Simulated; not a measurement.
# F6Br2, a composed functional: a self-consistent calculation at fixed positions

Program: an electronic-structure code (development build), plane waves with its own PAW datasets. The cell matches entry 1536698 of the Crystallography Open Database, at 1.046 times its volume per atom.

## Input

Lengths are in Å, energies in eV and positions fractional. Keys for the starting density, mixing and convergence are left out.

```yaml
crystal:
  lattice:
    - [2.697769, 3.707846, 0.0]
    - [2.697769, -3.707846, 0.0]
    - [0.0, 0.0, -6.724374]
  atoms:
    - { symbol: F, position: [0.1177, 0.8823, 0.032] }
    - { symbol: F, position: [0.8823, 0.1177, 0.532] }
    - { symbol: F, position: [0.5642, 0.4358, 0.7832] }
    - { symbol: F, position: [0.4358, 0.5642, 0.2832] }
    - { symbol: F, position: [0.2412, 0.7588, 0.6948] }
    - { symbol: F, position: [0.7588, 0.2412, 0.1948] }
    - { symbol: Br, position: [0.3415, 0.6585, 0.928] }
    - { symbol: Br, position: [0.6585, 0.3415, 0.428] }
kpoints:
  mp_grid: { grid: [4, 4, 3], shift: [0.0, 0.0, 0.0] }
magnetization:
  spin_polarized: false
scf:
  occupations: { method: fermi_dirac }
  lower_state_search: "off"
hamiltonian:
  pseudopotentials: { kind: paw }
  xc: { exchange: slater, correlation: lyp }
basis:
  ecutwfc: 420
```

## Result

- Free energy: -10011.2969 eV per cell, -1251.4121 eV per atom (its zero depends on the PAW datasets)
- Energy extrapolated to zero smearing: -10011.2969 eV per cell
- Valence electrons: 56
- k-points at the start of the run: 14
- Spin: not polarised

Electrons near each atom are the smooth valence density's integral over a sphere (radii in Å: F 0.96, Br 1.40). The spheres may overlap, only waves up to 11 Å⁻¹ are summed, and the values aren't ionic charges.

| Atom | Electrons |
|---|---|
| F 1 | 6.63 |
| F 2 | 6.63 |
| F 3 | 6.61 |
| F 4 | 6.61 |
| F 5 | 6.65 |
| F 6 | 6.65 |
| Br 7 | 6.85 |
| Br 8 | 6.85 |

Long-wave Fourier components of the smooth valence density, as its integral over the cell times exp(-iG·r), in electrons:

| h k l | d, Å | Re | Im |
|---|---|---|---|
| 0 1 0 | 4.363 | -6.04 | 0.00 |
| 1 0 0 | 4.363 | -6.04 | 0.00 |
| 1 -1 0 | 3.708 | -5.17 | 0.00 |
| 0 1 1 | 3.660 | -7.30 | 7.96 |
| 0 1 -1 | 3.660 | 7.30 | 7.96 |
| 1 0 1 | 3.660 | 7.30 | -7.96 |
| 1 0 -1 | 3.660 | -7.30 | -7.96 |
| 0 0 2 | 3.362 | -4.74 | -2.16 |
| 1 -1 1 | 3.247 | 4.52 | -7.30 |
| 1 -1 -1 | 3.247 | -4.52 | -7.30 |
| 1 1 0 | 2.698 | 33.7 | 0.00 |
| 0 1 2 | 2.663 | 13.4 | -8.68 |
| 0 1 -2 | 2.663 | 13.4 | 8.68 |
| 1 0 2 | 2.663 | 13.4 | -8.68 |

This state isn't known to be the ground state.
